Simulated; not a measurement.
# Pt2Si2Sb, r2SCAN: a self-consistent calculation at fixed positions

Program: an electronic-structure code (development build), plane waves with its own PAW datasets. The cell is a known structure type with other elements put in, at an estimated volume. It was generated, and needn't be a real material.

## Input

Lengths are in Å, energies in eV and positions fractional. Keys for the starting density, mixing and convergence are left out.

```yaml
crystal:
  lattice:
    - [0.0, 4.161296, 0.0]
    - [4.161296, 0.0, 0.0]
    - [2.080648, 2.080648, -4.807511]
  atoms:
    - { symbol: Pt, position: [0.75, 0.25, 0.5] }
    - { symbol: Pt, position: [0.25, 0.75, 0.5] }
    - { symbol: Si, position: [0.375, 0.375, 0.25] }
    - { symbol: Si, position: [0.625, 0.625, 0.75] }
    - { symbol: Sb, position: [0.0, 0.0, 0.0] }
kpoints:
  mp_grid: { grid: [5, 5, 4], shift: [0.0, 0.0, 0.5] }
magnetization:
  spin_polarized: false
scf:
  occupations: { method: fermi_dirac }
  lower_state_search: "off"
hamiltonian:
  pseudopotentials: { kind: paw }
  xc: r2scan
basis:
  ecutwfc: 500
```

## Result

- Free energy: -32851.8859 eV per cell, -6570.3772 eV per atom (its zero depends on the PAW datasets)
- Energy extrapolated to zero smearing: -32851.8522 eV per cell
- Valence electrons: 59
- k-points at the start of the run: 30
- Spin: not polarised

Electrons near each atom are the smooth valence density's integral over a sphere (radii in Å: Pt 1.40, Si 1.40, Sb 1.40). The spheres may overlap, only waves up to 11 Å⁻¹ are summed, and the values aren't ionic charges.

| Atom | Electrons |
|---|---|
| Pt 1 | 17.35 |
| Pt 2 | 17.35 |
| Si 3 | 3.90 |
| Si 4 | 3.90 |
| Sb 5 | 12.96 |

Long-wave Fourier components of the smooth valence density, as its integral over the cell times exp(-iG·r), in electrons:

| h k l | d, Å | Re | Im |
|---|---|---|---|
| 0 0 1 | 4.808 | -17.4 | 0.00 |
| 0 1 0 | 3.819 | 7.92 | 0.00 |
| 0 1 1 | 3.819 | 7.92 | 0.00 |
| 1 0 0 | 3.819 | 7.92 | 0.00 |
| 1 0 1 | 3.819 | 7.92 | 0.00 |
| 1 1 1 | 2.942 | -10.8 | 0.00 |
| 1 -1 0 | 2.942 | -10.8 | 0.00 |
| 0 1 2 | 2.539 | 8.38 | 0.00 |
| 0 1 -1 | 2.539 | 8.40 | 0.00 |
| 1 0 2 | 2.539 | 8.38 | 0.00 |
| 1 0 -1 | 2.539 | 8.40 | 0.00 |
| 1 1 0 | 2.510 | 25.5 | 0.00 |
| 1 1 2 | 2.510 | 25.5 | 0.00 |
| 1 -1 1 | 2.510 | 25.5 | 0.00 |

This state isn't known to be the ground state.
